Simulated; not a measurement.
# Gd4Pt2P8Zn12, a composed functional: a self-consistent calculation at fixed positions

Program: an electronic-structure code (development build), plane waves with its own PAW datasets. The cell is disordered. It was generated, and needn't be a real material.

## Input

Lengths are in Å, energies in eV and positions fractional. Keys for the starting density, mixing and convergence are left out.

```yaml
crystal:
  lattice:
    - [8.711356, 0.744005, 0.023241]
    - [0.457378, 8.915868, -0.30769]
    - [-0.334589, -0.979724, 7.6398]
  atoms:
    - { symbol: Gd, position: [0.583143, 0.51779, 0.607518] }
    - { symbol: Gd, position: [0.419232, 0.047666, 0.741463] }
    - { symbol: Gd, position: [0.036402, 0.898279, 0.995267] }
    - { symbol: Gd, position: [0.548592, 0.813282, 0.323026] }
    - { symbol: Pt, position: [0.263704, 0.743278, 0.565277] }
    - { symbol: Pt, position: [0.066405, 0.51529, 0.429653] }
    - { symbol: P, position: [0.923735, 0.429113, 0.690465] }
    - { symbol: P, position: [0.432644, 0.649477, 0.965455] }
    - { symbol: P, position: [0.334129, 0.326083, 0.431195] }
    - { symbol: P, position: [0.766503, 0.347121, 0.255459] }
    - { symbol: P, position: [0.076979, 0.58146, 0.106487] }
    - { symbol: P, position: [0.793887, 0.190943, 0.505422] }
    - { symbol: P, position: [0.711493, 0.076051, 0.98128] }
    - { symbol: P, position: [0.204642, 0.944851, 0.352347] }
    - { symbol: Zn, position: [0.802165, 0.514276, 0.016461] }
    - { symbol: Zn, position: [0.270096, 0.355433, 0.971524] }
    - { symbol: Zn, position: [0.870164, 0.71964, 0.659789] }
    - { symbol: Zn, position: [0.944722, 0.230432, 0.900379] }
    - { symbol: Zn, position: [0.676729, 0.788049, 0.936406] }
    - { symbol: Zn, position: [0.568186, 0.158055, 0.274964] }
    - { symbol: Zn, position: [0.996122, 0.97866, 0.609658] }
    - { symbol: Zn, position: [0.914813, 0.783785, 0.327856] }
    - { symbol: Zn, position: [0.157458, 0.572136, 0.784889] }
    - { symbol: Zn, position: [0.573901, 0.340028, 0.931152] }
    - { symbol: Zn, position: [0.085472, 0.214926, 0.484462] }
    - { symbol: Zn, position: [0.276386, 0.127918, 0.155059] }
kpoints:
  mp_grid: { grid: [2, 2, 3], shift: [0.5, 0.5, 0.0] }
magnetization:
  spin_polarized: false
scf:
  occupations: { method: fermi_dirac }
  lower_state_search: "off"
hamiltonian:
  pseudopotentials: { kind: paw }
  xc:
    exchange: { pbe: { weight: 1.0, kappa: 1.118, mu: 0.178 } }
    correlation: { pbe: { weight: 1.0, beta: 0.0503 } }
basis:
  ecutwfc: 420
```

## Result

- Free energy: -107801.2249 eV per cell, -4146.2010 eV per atom (its zero depends on the PAW datasets)
- Energy extrapolated to zero smearing: -107799.3398 eV per cell
- Valence electrons: 292
- k-points at the start of the run: 6
- Spin: not polarised

Electrons near each atom are the smooth valence density's integral over a sphere (radii in Å: Gd 1.40, Pt 1.40, P 1.39, Zn 1.40). The spheres may overlap, only waves up to 11 Å⁻¹ are summed, and the values aren't ionic charges.

| Atom | Electrons |
|---|---|
| Gd 1 | 15.76 |
| Gd 2 | 15.73 |
| Gd 3 | 15.81 |
| Gd 4 | 15.77 |
| Pt 5 | 16.76 |
| Pt 6 | 16.79 |
| P 7 | 4.43 |
| P 8 | 4.14 |
| P 9 | 4.26 |
| P 10 | 4.20 |
| P 11 | 4.36 |
| P 12 | 4.28 |
| P 13 | 4.30 |
| P 14 | 4.37 |
| Zn 15 | 11.16 |
| Zn 16 | 11.11 |
| Zn 17 | 11.13 |
| Zn 18 | 11.01 |
| Zn 19 | 11.13 |
| Zn 20 | 11.19 |
| Zn 21 | 11.15 |
| Zn 22 | 11.11 |
| Zn 23 | 11.19 |
| Zn 24 | 11.10 |
| Zn 25 | 11.20 |
| Zn 26 | 11.14 |

Long-wave Fourier components of the smooth valence density, as its integral over the cell times exp(-iG·r), in electrons:

| h k l | d, Å | Re | Im |
|---|---|---|---|
| 0 1 0 | 8.739 | -6.29 | 14.4 |
| 1 0 0 | 8.658 | 19.4 | -8.03 |
| 0 0 1 | 7.603 | -7.58 | 17.8 |
| 1 1 0 | 6.592 | -15.0 | 3.42 |
| 0 1 -1 | 6.245 | 10.1 | -8.50 |
| 1 0 -1 | 5.800 | -12.9 | 11.0 |
| 1 -1 0 | 5.788 | 2.62 | -20.7 |
| 1 0 1 | 5.630 | -5.58 | 21.5 |
| 1 1 -1 | 5.372 | -7.05 | -15.0 |
| 0 1 1 | 5.334 | -0.41 | -35.8 |
| 1 -1 1 | 4.805 | 17.8 | -8.82 |
| 1 1 1 | 4.664 | -3.45 | 27.0 |
| 1 -1 -1 | 4.428 | 15.9 | -16.6 |
| 0 2 0 | 4.370 | -11.2 | -1.38 |

This state isn't known to be the ground state.
